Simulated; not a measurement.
# Gd2Rh6, a composed functional: a self-consistent calculation at fixed positions

Program: an electronic-structure code (development build), plane waves with its own PAW datasets. The cell is a known structure type with other elements put in, at an estimated volume. It was generated, and needn't be a real material.

## Input

Lengths are in Å, energies in eV and positions fractional. Keys for the starting density, mixing and convergence are left out.

```yaml
crystal:
  lattice:
    - [-3.170111, 3.170111, 3.507592]
    - [3.170111, -3.170111, 3.507592]
    - [3.170111, 3.170111, -3.507592]
  atoms:
    - { symbol: Gd, position: [0.75, 0.25, 0.5] }
    - { symbol: Gd, position: [0.25, 0.75, 0.5] }
    - { symbol: Rh, position: [0.7511, 0.7511, 0.0] }
    - { symbol: Rh, position: [0.2489, 0.2489, 0.0] }
    - { symbol: Rh, position: [0.7507, 0.7507, 0.5014] }
    - { symbol: Rh, position: [0.7507, 0.2493, 0.0] }
    - { symbol: Rh, position: [0.2493, 0.2493, 0.4986] }
    - { symbol: Rh, position: [0.2493, 0.7507, 0.0] }
kpoints:
  mp_grid: { grid: [4, 4, 4], shift: [0.5, 0.5, 0.5] }
magnetization:
  spin_polarized: false
scf:
  occupations: { method: fermi_dirac }
  lower_state_search: "off"
hamiltonian:
  pseudopotentials: { kind: paw }
  xc: { exchange: slater, correlation: pbe }
basis:
  ecutwfc: 420
```

## Result

- Free energy: -55464.3851 eV per cell, -6933.0481 eV per atom (its zero depends on the PAW datasets)
- Energy extrapolated to zero smearing: -55463.5083 eV per cell
- Valence electrons: 138
- k-points at the start of the run: 11
- Spin: not polarised

Electrons near each atom are the smooth valence density's integral over a sphere (radii in Å: Gd 1.40, Rh 1.40). The spheres may overlap, only waves up to 11 Å⁻¹ are summed, and the values aren't ionic charges.

| Atom | Electrons |
|---|---|
| Gd 1 | 16.06 |
| Gd 2 | 16.06 |
| Rh 3 | 16.01 |
| Rh 4 | 16.01 |
| Rh 5 | 16.10 |
| Rh 6 | 16.10 |
| Rh 7 | 16.10 |
| Rh 8 | 16.10 |

Long-wave Fourier components of the smooth valence density, as its integral over the cell times exp(-iG·r), in electrons:

| h k l | d, Å | Re | Im |
|---|---|---|---|
| 0 1 0 | 4.704 | 0.44 | 0.00 |
| 0 1 -1 | 4.704 | 0.44 | 0.00 |
| 1 0 0 | 4.704 | 0.44 | 0.00 |
| 1 0 -1 | 4.704 | 0.44 | 0.00 |
| 0 0 1 | 4.483 | -0.16 | 0.00 |
| 1 -1 0 | 4.483 | -0.16 | 0.00 |
| 1 1 -1 | 3.508 | 0.20 | 0.00 |
| 1 -1 1 | 3.170 | -0.35 | 0.00 |
| 1 -1 -1 | 3.170 | -0.35 | 0.00 |
| 0 2 -1 | 2.763 | -0.33 | 0.00 |
| 1 1 0 | 2.763 | -0.33 | 0.00 |
| 1 1 -2 | 2.763 | -0.33 | 0.00 |
| 2 0 -1 | 2.763 | -0.33 | 0.00 |
| 0 1 1 | 2.629 | -0.04 | 0.00 |

This state isn't known to be the ground state.
